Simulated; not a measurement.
# ScB11, a composed functional: a self-consistent calculation at fixed positions

Program: an electronic-structure code (development build), plane waves with its own PAW datasets. The cell is a crystal's, with a point defect. It was generated, and needn't be a real material.

## Input

Lengths are in Å, energies in eV and positions fractional. Keys for the starting density, mixing and convergence are left out.

```yaml
crystal:
  lattice:
    - [-0.112804, 3.742464, 3.724259]
    - [3.65912, -0.05742, 3.668874]
    - [3.581136, 3.609094, 0.020565]
  atoms:
    - { symbol: Sc, position: [0.015068, 0.003569, 0.001479] }
    - { symbol: B, position: [0.869064, 0.489037, 0.471116] }
    - { symbol: B, position: [0.806349, 0.495198, 0.207979] }
    - { symbol: B, position: [0.513188, 0.825484, 0.176325] }
    - { symbol: B, position: [0.475739, 0.826001, 0.517578] }
    - { symbol: B, position: [0.165197, 0.488446, 0.509768] }
    - { symbol: B, position: [0.492102, 0.181477, 0.51793] }
    - { symbol: B, position: [0.48451, 0.153915, 0.841142] }
    - { symbol: B, position: [0.171244, 0.533044, 0.80195] }
    - { symbol: B, position: [0.178618, 0.80926, 0.48673] }
    - { symbol: B, position: [0.491979, 0.506694, 0.826694] }
    - { symbol: B, position: [0.828153, 0.181817, 0.479473] }
kpoints:
  mp_grid: { grid: [4, 4, 4], shift: [0.0, 0.0, 0.0] }
magnetization:
  spin_polarized: false
scf:
  occupations: { method: gaussian, width: 0.1039 }
  lower_state_search: "off"
hamiltonian:
  pseudopotentials: { kind: paw }
  xc: { exchange: { b88: 0.38, pbe: 0.62 }, correlation: pbe }
basis:
  ecutwfc: 420
```

## Result

- Free energy: -3851.3157 eV per cell, -320.9430 eV per atom (its zero depends on the PAW datasets)
- Energy extrapolated to zero smearing: -3851.3105 eV per cell
- Valence electrons: 44
- k-points at the start of the run: 36
- Spin: not polarised

Electrons near each atom are the smooth valence density's integral over a sphere (radii in Å: Sc 1.40, B 1.15). The spheres may overlap, only waves up to 11 Å⁻¹ are summed, and the values aren't ionic charges.

| Atom | Electrons |
|---|---|
| Sc 1 | 9.56 |
| B 2 | 3.62 |
| B 3 | 3.68 |
| B 4 | 3.47 |
| B 5 | 3.53 |
| B 6 | 3.59 |
| B 7 | 3.46 |
| B 8 | 3.53 |
| B 9 | 3.64 |
| B 10 | 3.81 |
| B 11 | 3.17 |
| B 12 | 3.65 |

Long-wave Fourier components of the smooth valence density, as its integral over the cell times exp(-iG·r), in electrons:

| h k l | d, Å | Re | Im |
|---|---|---|---|
| 1 0 0 | 4.375 | 3.84 | -1.54 |
| 0 1 0 | 4.289 | 3.35 | 0.13 |
| 1 1 1 | 4.201 | 0.18 | 0.36 |
| 0 0 1 | 4.170 | -0.11 | 1.27 |
| 1 0 1 | 3.700 | 8.87 | -2.25 |
| 1 1 0 | 3.686 | 5.78 | -1.03 |
| 0 1 1 | 3.673 | 9.13 | -1.02 |
| 1 -1 0 | 2.676 | 0.46 | -0.29 |
| 2 1 1 | 2.638 | 3.58 | -2.36 |
| 1 0 -1 | 2.613 | 1.57 | 1.21 |
| 1 2 1 | 2.590 | 2.50 | -2.37 |
| 0 1 -1 | 2.585 | 4.19 | 0.77 |
| 1 1 2 | 2.542 | 3.69 | 0.76 |
| 2 0 1 | 2.276 | 6.39 | -0.31 |

This state isn't known to be the ground state.
